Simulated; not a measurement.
# BSnIr3, r2SCAN: a self-consistent calculation at fixed positions

Program: an electronic-structure code (development build), plane waves with its own PAW datasets. The cell is a known structure type with other elements put in, then strained and with its atoms displaced. It was generated, and needn't be a real material.

## Input

Lengths are in Å, energies in eV and positions fractional. Keys for the starting density, mixing and convergence are left out.

```yaml
crystal:
  lattice:
    - [3.996082, -0.033195, -0.064716]
    - [-0.033195, 4.210531, 0.004291]
    - [-0.064716, 0.004291, 4.176792]
  atoms:
    - { symbol: B, position: [0.525972, 0.531941, 0.491856] }
    - { symbol: Sn, position: [0.998726, 0.957944, 0.989229] }
    - { symbol: Ir, position: [0.975122, 0.508507, 0.494214] }
    - { symbol: Ir, position: [0.525965, 0.026808, 0.581367] }
    - { symbol: Ir, position: [0.454981, 0.48448, 0.013862] }
kpoints:
  mp_grid: { grid: [5, 4, 4], shift: [0.5, 0.5, 0.0] }
magnetization:
  spin_polarized: false
scf:
  occupations: { method: methfessel_paxton, width: 0.1773 }
  lower_state_search: "off"
hamiltonian:
  pseudopotentials: { kind: paw }
  xc: r2scan
basis:
  ecutwfc: 500
```

## Result

- Free energy: -42040.2466 eV per cell, -8408.0493 eV per atom (its zero depends on the PAW datasets)
- Energy extrapolated to zero smearing: -42040.2466 eV per cell
- Valence electrons: 68
- k-points at the start of the run: 40
- Spin: not polarised

Electrons near each atom are the smooth valence density's integral over a sphere (radii in Å: B 1.15, Sn 1.40, Ir 1.40). The spheres may overlap, only waves up to 11 Å⁻¹ are summed, and the values aren't ionic charges.

| Atom | Electrons |
|---|---|
| B 1 | 4.08 |
| Sn 2 | 12.39 |
| Ir 3 | 16.48 |
| Ir 4 | 16.32 |
| Ir 5 | 16.31 |

Long-wave Fourier components of the smooth valence density, as its integral over the cell times exp(-iG·r), in electrons:

| h k l | d, Å | Re | Im |
|---|---|---|---|
| 0 1 0 | 4.210 | -4.98 | 0.38 |
| 0 0 1 | 4.175 | -2.93 | 5.28 |
| 1 0 0 | 3.994 | -3.88 | 0.93 |
| 0 1 1 | 2.967 | 1.23 | 8.45 |
| 0 1 -1 | 2.962 | -0.01 | -4.90 |
| 1 0 -1 | 2.933 | -0.40 | -2.25 |
| 1 -1 0 | 2.921 | -0.73 | -2.27 |
| 1 1 0 | 2.875 | -1.00 | 7.31 |
| 1 0 1 | 2.842 | -2.26 | -9.20 |
| 1 -1 -1 | 2.421 | 27.1 | 5.28 |
| 1 1 -1 | 2.392 | 27.4 | 7.06 |
| 1 -1 1 | 2.367 | 26.7 | -2.31 |
| 1 1 1 | 2.344 | 24.4 | 0.05 |
| 0 2 0 | 2.105 | 23.6 | 0.99 |

This state isn't known to be the ground state.
